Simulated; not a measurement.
# Gd4Mg8, r2SCAN: a self-consistent calculation at fixed positions

Program: an electronic-structure code (development build), plane waves with its own PAW datasets. The cell matches entry 1522432 of the Crystallography Open Database, at 1.029 times its volume per atom.

## Input

Lengths are in Å, energies in eV and positions fractional. Keys for the starting density, mixing and convergence are left out.

```yaml
crystal:
  lattice:
    - [4.32818411, 8.65636822, 4.32818411]
    - [4.32818411, 0.0, 4.32818411]
    - [-4.32818411, 0.0, 4.32818411]
  atoms:
    - { symbol: Gd, position: [0.0, 0.0, 0.0] }
    - { symbol: Gd, position: [0.5, 0.0, 0.5] }
    - { symbol: Gd, position: [0.25, 0.25, 0.0] }
    - { symbol: Gd, position: [0.75, 0.25, 0.5] }
    - { symbol: Mg, position: [0.125, 0.625, 0.5] }
    - { symbol: Mg, position: [0.625, 0.625, 0.0] }
    - { symbol: Mg, position: [0.375, 0.625, 0.75] }
    - { symbol: Mg, position: [0.875, 0.625, 0.25] }
    - { symbol: Mg, position: [0.375, 0.625, 0.25] }
    - { symbol: Mg, position: [0.875, 0.625, 0.75] }
    - { symbol: Mg, position: [0.125, 0.125, 0.5] }
    - { symbol: Mg, position: [0.625, 0.125, 0.0] }
kpoints:
  mp_grid: { grid: [2, 4, 3], shift: [0.5, 0.0, 0.0] }
magnetization:
  spin_polarized: true
scf:
  occupations: { method: gaussian, width: 0.0334 }
hamiltonian:
  pseudopotentials: { kind: paw }
  xc: r2scan
basis:
  ecutwfc: 500
```

## Result

- Free energy: -52797.5233 eV per cell, -4399.7936 eV per atom (its zero depends on the PAW datasets)
- Energy extrapolated to zero smearing: -52797.5193 eV per cell
- Valence electrons: 152
- k-points at the start of the run: 8
- Spin: collinear
- Total spin moment of the cell: about 35.5 μB

Electrons near each atom are the smooth valence density's integral over a sphere (radii in Å: Gd 1.40, Mg 1.40). The spheres may overlap, only waves up to 11 Å⁻¹ are summed, and the values aren't ionic charges. The spin moments are the program's own, from other spheres that don't overlap.

| Atom | Electrons | Spin moment, μB |
|---|---|---|
| Gd 1 | 15.61 | 7.84 |
| Gd 2 | 15.61 | 7.84 |
| Gd 3 | 15.61 | 7.84 |
| Gd 4 | 15.61 | 7.84 |
| Mg 5 | 8.90 | 0.06 |
| Mg 6 | 8.90 | 0.06 |
| Mg 7 | 8.91 | 0.06 |
| Mg 8 | 8.91 | 0.06 |
| Mg 9 | 8.91 | 0.06 |
| Mg 10 | 8.91 | 0.06 |
| Mg 11 | 8.90 | 0.06 |
| Mg 12 | 8.90 | 0.06 |

Long-wave Fourier components of the smooth valence density, as its integral over the cell times exp(-iG·r), in electrons:

| h k l | d, Å | Re | Im |
|---|---|---|---|
| 0 1 0 | 4.998 | 4.30 | -4.30 |
| 1 0 1 | 4.998 | 4.32 | -4.32 |
| 1 0 -1 | 4.998 | 4.32 | -4.32 |
| 2 1 0 | 4.998 | 4.30 | 4.30 |
| 0 0 2 | 3.061 | 41.9 | 0.00 |
| 1 -1 1 | 3.061 | 41.9 | 0.00 |
| 1 -1 -1 | 3.061 | 41.9 | 0.00 |
| 2 2 0 | 3.061 | 42.0 | 0.00 |
| 3 1 1 | 3.061 | 41.9 | 0.00 |
| 3 1 -1 | 3.061 | 41.9 | 0.00 |
| 0 1 -2 | 2.610 | 36.8 | -36.8 |
| 1 2 -1 | 2.610 | 36.8 | 36.8 |
| 2 1 -2 | 2.610 | 36.8 | 36.8 |
| 2 -1 0 | 2.610 | 36.9 | -36.9 |

This state isn't known to be the ground state.
